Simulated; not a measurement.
# Zn2Ni4O8, PBE +U: a self-consistent calculation at fixed positions

Program: an electronic-structure code (development build), plane waves with its own PAW datasets. The cell is a known structure type with other elements put in, at an estimated volume. It was generated, and needn't be a real material.

## Input

Lengths are in Å, energies in eV and positions fractional. Keys for the starting density, mixing and convergence are left out.

```yaml
crystal:
  lattice:
    - [0.0, 4.04695664, 4.04695664]
    - [4.04695664, 0.0, 4.04695664]
    - [4.04695664, 4.04695664, 0.0]
  atoms:
    - { symbol: Zn, position: [0.125, 0.125, 0.125] }
    - { symbol: Zn, position: [0.875, 0.875, 0.875] }
    - { symbol: Ni, position: [0.5, 0.5, 0.5] }
    - { symbol: Ni, position: [0.0, 0.5, 0.5] }
    - { symbol: Ni, position: [0.5, 0.5, 0.0] }
    - { symbol: Ni, position: [0.5, 0.0, 0.5] }
    - { symbol: O, position: [0.2621, 0.2621, 0.2621] }
    - { symbol: O, position: [0.2863, 0.7379, 0.7379] }
    - { symbol: O, position: [0.2621, 0.2621, 0.7137] }
    - { symbol: O, position: [0.7379, 0.2863, 0.7379] }
    - { symbol: O, position: [0.7137, 0.2621, 0.2621] }
    - { symbol: O, position: [0.7379, 0.7379, 0.7379] }
    - { symbol: O, position: [0.2621, 0.7137, 0.2621] }
    - { symbol: O, position: [0.7379, 0.7379, 0.2863] }
kpoints:
  mp_grid: { grid: [4, 4, 4], shift: [0.0, 0.0, 0.0] }
magnetization:
  spin_polarized: true
scf:
  occupations: { method: fermi_dirac }
hamiltonian:
  pseudopotentials: { kind: paw }
  xc: pbe
  hubbard:
    projectors: all-electron-ortho-atomic
    sites: [{ species: Ni, l: d, u_eff: 3.56 }]
basis:
  ecutwfc: 420
```

## Result

- Free energy: -34524.1860 eV per cell, -2466.0133 eV per atom (its zero depends on the PAW datasets)
- Energy extrapolated to zero smearing: -34524.0772 eV per cell
- Valence electrons: 144
- k-points at the start of the run: 8
- Spin: collinear
- Total spin moment of the cell: about 4.0 μB

Electrons near each atom are the smooth valence density's integral over a sphere (radii in Å: Zn 1.40, Ni 1.38, O 0.95). The spheres may overlap, only waves up to 11 Å⁻¹ are summed, and the values aren't ionic charges. The spin moments are the program's own, from other spheres that don't overlap.

| Atom | Electrons | Spin moment, μB |
|---|---|---|
| Zn 1 | 12.06 | -0.01 |
| Zn 2 | 12.06 | -0.01 |
| Ni 3 | 18.55 | 1.04 |
| Ni 4 | 18.55 | 1.04 |
| Ni 5 | 18.55 | 1.04 |
| Ni 6 | 18.55 | 1.04 |
| O 7 | 5.72 | -0.04 |
| O 8 | 5.72 | -0.04 |
| O 9 | 5.72 | -0.04 |
| O 10 | 5.72 | -0.04 |
| O 11 | 5.72 | -0.04 |
| O 12 | 5.72 | -0.04 |
| O 13 | 5.72 | -0.04 |
| O 14 | 5.72 | -0.04 |

Long-wave Fourier components of the smooth valence density, as its integral over the cell times exp(-iG·r), in electrons:

| h k l | d, Å | Re | Im |
|---|---|---|---|
| 0 0 1 | 4.673 | -22.0 | 0.00 |
| 0 1 0 | 4.673 | -22.0 | 0.00 |
| 1 0 0 | 4.673 | -22.0 | 0.00 |
| 1 1 1 | 4.673 | 22.0 | 0.00 |
| 0 1 -1 | 2.862 | 17.1 | 0.00 |
| 1 0 -1 | 2.862 | 17.1 | 0.00 |
| 1 1 2 | 2.862 | -17.1 | 0.00 |
| 1 2 1 | 2.862 | -17.1 | 0.00 |
| 1 -1 0 | 2.862 | 17.1 | 0.00 |
| 2 1 1 | 2.862 | -17.1 | 0.00 |
| 0 1 2 | 2.440 | -33.5 | 0.00 |
| 0 2 1 | 2.440 | -33.5 | 0.00 |
| 1 0 2 | 2.440 | -33.5 | 0.00 |
| 1 1 -1 | 2.440 | 33.5 | 0.00 |

This state isn't known to be the ground state.
